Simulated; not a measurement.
# N4C4Dy4S4, r2SCAN: a self-consistent calculation at fixed positions

Program: an electronic-structure code (development build), plane waves with its own PAW datasets. The cell is a known structure type with other elements put in, at an estimated volume. It was generated, and needn't be a real material.

## Input

Lengths are in Å, energies in eV and positions fractional. Keys for the starting density, mixing and convergence are left out.

```yaml
crystal:
  lattice:
    - [4.199614, 0.0, 0.0]
    - [0.0, 5.829501, 0.0]
    - [0.0, 0.0, 13.817614]
  atoms:
    - { symbol: "N", position: [0.25, 0.70826, 0.06412] }
    - { symbol: "N", position: [0.25, 0.79174, 0.56412] }
    - { symbol: "N", position: [0.75, 0.29174, 0.93588] }
    - { symbol: "N", position: [0.75, 0.20826, 0.43588] }
    - { symbol: C, position: [0.25, 0.88101, 0.11421] }
    - { symbol: C, position: [0.25, 0.61899, 0.61421] }
    - { symbol: C, position: [0.75, 0.11899, 0.88579] }
    - { symbol: C, position: [0.75, 0.38101, 0.38579] }
    - { symbol: Dy, position: [0.25, 0.93949, 0.39263] }
    - { symbol: Dy, position: [0.25, 0.56051, 0.89263] }
    - { symbol: Dy, position: [0.75, 0.06051, 0.60737] }
    - { symbol: Dy, position: [0.75, 0.43949, 0.10737] }
    - { symbol: S, position: [0.25, 0.12013, 0.18592] }
    - { symbol: S, position: [0.25, 0.37987, 0.68592] }
    - { symbol: S, position: [0.75, 0.87987, 0.81408] }
    - { symbol: S, position: [0.75, 0.62013, 0.31408] }
kpoints:
  mp_grid: { grid: [4, 3, 2], shift: [0.0, 0.5, 0.5] }
magnetization:
  spin_polarized: false
scf:
  occupations: { method: methfessel_paxton, width: 0.0754 }
  lower_state_search: standard
hamiltonian:
  pseudopotentials: { kind: paw }
  xc: r2scan
basis:
  ecutwfc: 500
```

## Result

- Free energy: -48627.2098 eV per cell, -3039.2006 eV per atom (its zero depends on the PAW datasets)
- Energy extrapolated to zero smearing: -48627.2064 eV per cell
- Valence electrons: 140
- k-points at the start of the run: 6
- Spin: not polarised

Electrons near each atom are the smooth valence density's integral over a sphere (radii in Å: N 1.02, C 1.06, Dy 1.40, S 1.32). The spheres may overlap, only waves up to 11 Å⁻¹ are summed, and the values aren't ionic charges.

| Atom | Electrons |
|---|---|
| N 1 | 5.29 |
| N 2 | 5.29 |
| N 3 | 5.29 |
| N 4 | 5.29 |
| C 5 | 4.60 |
| C 6 | 4.60 |
| C 7 | 4.60 |
| C 8 | 4.60 |
| Dy 9 | 17.83 |
| Dy 10 | 17.83 |
| Dy 11 | 17.83 |
| Dy 12 | 17.83 |
| S 13 | 5.60 |
| S 14 | 5.60 |
| S 15 | 5.60 |
| S 16 | 5.60 |

Long-wave Fourier components of the smooth valence density, as its integral over the cell times exp(-iG·r), in electrons:

| h k l | d, Å | Re | Im |
|---|---|---|---|
| 0 0 2 | 6.909 | 16.5 | 0.00 |
| 0 1 1 | 5.371 | -40.5 | 0.00 |
| 0 1 -1 | 5.371 | -40.5 | 0.00 |
| 0 1 2 | 4.455 | -11.1 | 0.00 |
| 0 1 -2 | 4.455 | 11.1 | 0.00 |
| 0 1 3 | 3.614 | 8.07 | 0.00 |
| 0 1 -3 | 3.614 | 8.07 | 0.00 |
| 1 0 2 | 3.589 | 24.1 | 0.00 |
| 1 0 -2 | 3.589 | -24.1 | 0.00 |
| 0 0 4 | 3.454 | -60.8 | 0.00 |
| 1 1 0 | 3.408 | 33.2 | 0.00 |
| 1 -1 0 | 3.408 | -33.2 | 0.00 |
| 1 1 1 | 3.308 | -42.7 | 0.00 |
| 1 1 -1 | 3.308 | 42.7 | 0.00 |

This state isn't known to be the ground state.
